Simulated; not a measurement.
# Fe3S6, r2SCAN: a self-consistent calculation at fixed positions

Program: an electronic-structure code (development build), plane waves with its own PAW datasets. The cell is a known structure type with other elements put in, at an estimated volume. It was generated, and needn't be a real material.

## Input

Lengths are in Å, energies in eV and positions fractional. Keys for the starting density, mixing and convergence are left out.

```yaml
crystal:
  lattice:
    - [5.950901, 0.0, 0.0]
    - [-2.975451, 5.153635, 0.0]
    - [0.0, 0.0, 6.548074]
  atoms:
    - { symbol: Fe, position: [0.5303, 0.0, 0.33333] }
    - { symbol: Fe, position: [0.0, 0.5303, 0.66666] }
    - { symbol: Fe, position: [0.4697, 0.4697, 0.0] }
    - { symbol: S, position: [0.1462, 0.4142, 0.881] }
    - { symbol: S, position: [0.5858, 0.732, 0.21433] }
    - { symbol: S, position: [0.268, 0.8538, 0.54767] }
    - { symbol: S, position: [0.4142, 0.1462, 0.119] }
    - { symbol: S, position: [0.732, 0.5858, 0.78567] }
    - { symbol: S, position: [0.8538, 0.268, 0.45233] }
kpoints:
  mp_grid: { grid: [4, 4, 3], shift: [0.0, 0.0, 0.0] }
magnetization:
  spin_polarized: false
scf:
  occupations: { method: fermi_dirac }
  lower_state_search: "off"
hamiltonian:
  pseudopotentials: { kind: paw }
  xc: r2scan
basis:
  ecutwfc: 500
```

## Result

- Free energy: -18890.7606 eV per cell, -2098.9734 eV per atom (its zero depends on the PAW datasets)
- Energy extrapolated to zero smearing: -18890.6528 eV per cell
- Valence electrons: 84
- k-points at the start of the run: 9
- Spin: not polarised

Electrons near each atom are the smooth valence density's integral over a sphere (radii in Å: Fe 1.40, S 1.32). The spheres may overlap, only waves up to 11 Å⁻¹ are summed, and the values aren't ionic charges.

| Atom | Electrons |
|---|---|
| Fe 1 | 17.52 |
| Fe 2 | 17.52 |
| Fe 3 | 17.52 |
| S 4 | 5.83 |
| S 5 | 5.83 |
| S 6 | 5.83 |
| S 7 | 5.83 |
| S 8 | 5.83 |
| S 9 | 5.83 |

Long-wave Fourier components of the smooth valence density, as the integral over the cell of the density times exp(-iG·r), in electrons:

| h k l | d, Å | Re | Im |
|---|---|---|---|
| 1 0 0 | 5.154 | -16.8 | 0.00 |
| 0 1 0 | 5.154 | -16.8 | 0.00 |
| 1 -1 0 | 5.154 | -16.8 | 0.00 |
| 0 1 1 | 4.050 | -19.3 | -33.5 |
| 0 1 -1 | 4.050 | -13.2 | 22.8 |
| 1 0 1 | 4.050 | -13.2 | 22.8 |
| 1 0 -1 | 4.050 | -19.3 | -33.5 |
| 1 -1 1 | 4.050 | 38.7 | 0.00 |
| 1 -1 -1 | 4.050 | 26.3 | 0.00 |
| 1 1 0 | 2.975 | -14.8 | 2.29 |
| 1 -2 0 | 2.975 | -14.8 | 2.29 |
| 2 -1 0 | 2.975 | -14.8 | -2.29 |
| 0 1 2 | 2.764 | -4.15 | 7.19 |
| 0 1 -2 | 2.764 | -11.8 | -20.5 |

This state isn't known to be the ground state. Spin polarisation was switched off, and a magnetic state may lie much lower.
